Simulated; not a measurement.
# N3Sm4, r2SCAN: a self-consistent calculation at fixed positions

Program: an electronic-structure code (development build), plane waves with its own PAW datasets. The system is an isolated atom, molecule or cluster in a periodic box.

## Input

Lengths are in Å, energies in eV and positions fractional. Keys for the starting density, mixing and convergence are left out.

```yaml
crystal:
  lattice:
    - [11.982595, 0.0, 0.0]
    - [0.0, 10.508936, 0.0]
    - [0.0, 0.0, 11.031587]
  atoms:
    - { symbol: "N", position: [0.457980326, 0.546518447, 0.442197972] }
    - { symbol: Sm, position: [0.310686841, 0.581868377, 0.337470454] }
    - { symbol: Sm, position: [0.515588195, 0.354254197, 0.381426769] }
    - { symbol: Sm, position: [0.61722167, 0.645745803, 0.462446009] }
    - { symbol: "N", position: [0.689313159, 0.451967829, 0.386717961] }
    - { symbol: Sm, position: [0.424039259, 0.539745384, 0.648538552] }
    - { symbol: "N", position: [0.584224054, 0.626063686, 0.662529546] }
kpoints:
  mp_grid: { grid: [1, 1, 1], shift: [0.0, 0.0, 0.0] }
magnetization:
  spin_polarized: false
scf:
  occupations: { method: fermi_dirac, width: 0.0306 }
hamiltonian:
  pseudopotentials: { kind: paw }
  xc: r2scan
basis:
  ecutwfc: 500
```

## Result

- Free energy: -34163.7953 eV per cell, -4880.5422 eV per atom (its zero depends on the PAW datasets)
- Energy extrapolated to zero smearing: -34163.7631 eV per cell
- Valence electrons: 79
- k-points at the start of the run: 1
- Spin: not polarised

Electrons near each atom are the smooth valence density's integral over a sphere (radii in Å: N 1.02, Sm 1.40). The spheres may overlap, only waves up to 11 Å⁻¹ are summed, and the values aren't ionic charges.

| Atom | Electrons |
|---|---|
| N 1 | 5.00 |
| Sm 2 | 13.84 |
| Sm 3 | 13.85 |
| Sm 4 | 13.91 |
| N 5 | 4.53 |
| Sm 6 | 13.95 |
| N 7 | 4.68 |

Long-wave Fourier components of the smooth valence density, as its integral over the cell times exp(-iG·r), in electrons:

| h k l | d, Å | Re | Im |
|---|---|---|---|
| 1 0 0 | 11.983 | -56.3 | -3.06 |
| 0 0 1 | 11.032 | -53.5 | -15.1 |
| 0 1 0 | 10.509 | -59.0 | 14.5 |
| 1 0 1 | 8.116 | 36.5 | 2.65 |
| 1 0 -1 | 8.116 | 41.7 | -8.62 |
| 1 1 0 | 7.901 | 42.9 | -1.33 |
| 1 -1 0 | 7.901 | 39.8 | 12.8 |
| 0 1 1 | 7.609 | 33.6 | -0.99 |
| 0 1 -1 | 7.609 | 44.9 | -19.6 |
| 1 1 1 | 6.423 | -17.0 | -2.12 |
| 1 1 -1 | 6.423 | -36.6 | 12.6 |
| 1 -1 1 | 6.423 | -36.2 | -1.78 |
| 1 -1 -1 | 6.423 | -23.3 | -9.58 |
| 2 0 0 | 5.991 | 15.1 | -0.92 |

This state isn't known to be the ground state.
